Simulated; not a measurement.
# NdS2Sr, a composed functional: a self-consistent calculation at fixed positions

Program: an electronic-structure code (development build), plane waves with its own PAW datasets. The cell is a known structure type with other elements put in, at an estimated volume. It was generated, and needn't be a real material.

## Input

Lengths are in Å, energies in eV and positions fractional. Keys for the starting density, mixing and convergence are left out.

```yaml
crystal:
  lattice:
    - [2.097006, 3.63212, 0.0]
    - [-2.097006, 3.63212, 0.0]
    - [0.0, -2.42141, 7.013039]
  atoms:
    - { symbol: Nd, position: [0.0, 0.0, 0.0] }
    - { symbol: S, position: [0.25749, 0.25749, 0.77247] }
    - { symbol: S, position: [0.74251, 0.74251, 0.22753] }
    - { symbol: Sr, position: [0.5, 0.5, 0.5] }
kpoints:
  mp_grid: { grid: [5, 5, 3], shift: [0.0, 0.0, 0.0] }
magnetization:
  spin_polarized: false
scf:
  occupations: { method: fermi_dirac }
  lower_state_search: standard
hamiltonian:
  pseudopotentials: { kind: paw }
  xc: { exchange: r2scan, correlation: pbe }
basis:
  ecutwfc: 500
```

## Result

- Free energy: -12717.6420 eV per cell, -3179.4105 eV per atom (its zero depends on the PAW datasets)
- Energy extrapolated to zero smearing: -12717.4680 eV per cell
- Valence electrons: 36
- k-points at the start of the run: 24
- Spin: not polarised

Electrons near each atom are the smooth valence density's integral over a sphere (radii in Å: Nd 1.40, S 1.32, Sr 1.40). The spheres may overlap, only waves up to 11 Å⁻¹ are summed, and the values aren't ionic charges.

| Atom | Electrons |
|---|---|
| Nd 1 | 11.51 |
| S 2 | 5.42 |
| S 3 | 5.42 |
| Sr 4 | 8.01 |

Long-wave Fourier components of the smooth valence density, as its integral over the cell times exp(-iG·r), in electrons:

| h k l | d, Å | Re | Im |
|---|---|---|---|
| 0 0 1 | 7.013 | 5.03 | 0.00 |
| 1 0 0 | 3.579 | 2.06 | 0.00 |
| 0 1 0 | 3.579 | 2.06 | 0.00 |
| 1 1 -1 | 3.579 | 2.06 | 0.00 |
| 0 0 2 | 3.506 | 6.69 | 0.00 |
| 1 0 -1 | 3.433 | 6.38 | 0.00 |
| 1 1 0 | 3.433 | 6.38 | 0.00 |
| 0 1 -1 | 3.433 | 6.38 | 0.00 |
| 1 0 1 | 2.989 | 16.4 | 0.00 |
| 0 1 1 | 2.989 | 16.4 | 0.00 |
| 1 1 -2 | 2.989 | 16.4 | 0.00 |
| 1 0 -2 | 2.749 | 0.73 | 0.00 |
| 0 1 -2 | 2.749 | 0.73 | 0.00 |
| 1 1 1 | 2.749 | 0.73 | 0.00 |

This state isn't known to be the ground state.
